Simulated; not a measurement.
# Ge2Li2Al2, r2SCAN: a self-consistent calculation at fixed positions

Program: an electronic-structure code (development build), plane waves with its own PAW datasets. The cell is strained, with displaced atoms. It was generated, and needn't be a real material.

## Input

Lengths are in Å, energies in eV and positions fractional. Keys for the starting density, mixing and convergence are left out.

```yaml
crystal:
  lattice:
    - [-2.965092, 0.026079, 2.981353]
    - [2.928332, 0.047984, 2.944593]
    - [0.021906, 5.936452, 0.074063]
  atoms:
    - { symbol: Ge, position: [0.0181, 0.975027, 0.488053] }
    - { symbol: Ge, position: [0.559404, 0.485707, 0.001257] }
    - { symbol: Li, position: [0.016202, 0.489702, 0.750244] }
    - { symbol: Li, position: [0.498896, 0.006838, 0.255884] }
    - { symbol: Al, position: [0.038134, 0.538577, 0.280094] }
    - { symbol: Al, position: [0.483694, 0.000548, 0.783114] }
kpoints:
  mp_grid: { grid: [4, 4, 3], shift: [0.5, 0.5, 0.0] }
magnetization:
  spin_polarized: false
scf:
  occupations: { method: fermi_dirac, width: 0.0334 }
  lower_state_search: "off"
hamiltonian:
  pseudopotentials: { kind: paw }
  xc: r2scan
basis:
  ecutwfc: 500
```

## Result

- Free energy: -10098.2284 eV per cell, -1683.0381 eV per atom (its zero depends on the PAW datasets)
- Energy extrapolated to zero smearing: -10098.2284 eV per cell
- Valence electrons: 40
- k-points at the start of the run: 24
- Spin: not polarised

Electrons near each atom are the smooth valence density's integral over a sphere (radii in Å: Ge 1.40, Li 1.40, Al 1.40). The spheres may overlap, only waves up to 11 Å⁻¹ are summed, and the values aren't ionic charges.

| Atom | Electrons |
|---|---|
| Ge 1 | 13.34 |
| Ge 2 | 13.28 |
| Li 3 | 2.97 |
| Li 4 | 3.01 |
| Al 5 | 2.21 |
| Al 6 | 2.05 |

Long-wave Fourier components of the smooth valence density, as the integral over the cell of the density times exp(-iG·r), in electrons:

| h k l | d, Å | Re | Im |
|---|---|---|---|
| 0 0 1 | 5.935 | -0.03 | -1.06 |
| 1 0 0 | 4.205 | 0.67 | 2.21 |
| 0 1 0 | 4.152 | -0.06 | 0.83 |
| 1 0 1 | 3.451 | -20.5 | 6.81 |
| 0 1 1 | 3.439 | -20.3 | -5.80 |
| 1 0 -1 | 3.411 | -20.3 | 3.24 |
| 0 1 -1 | 3.366 | -20.7 | 0.62 |
| 0 0 2 | 2.967 | 14.8 | 1.81 |
| 1 1 0 | 2.962 | 14.5 | -1.99 |
| 1 -1 0 | 2.946 | 13.4 | -6.75 |
| 1 1 1 | 2.677 | -0.14 | -3.73 |
| 1 -1 -1 | 2.647 | 0.04 | -0.90 |
| 1 -1 1 | 2.631 | -1.12 | -2.26 |
| 1 1 -1 | 2.624 | -0.42 | -2.15 |

This state isn't known to be the ground state.
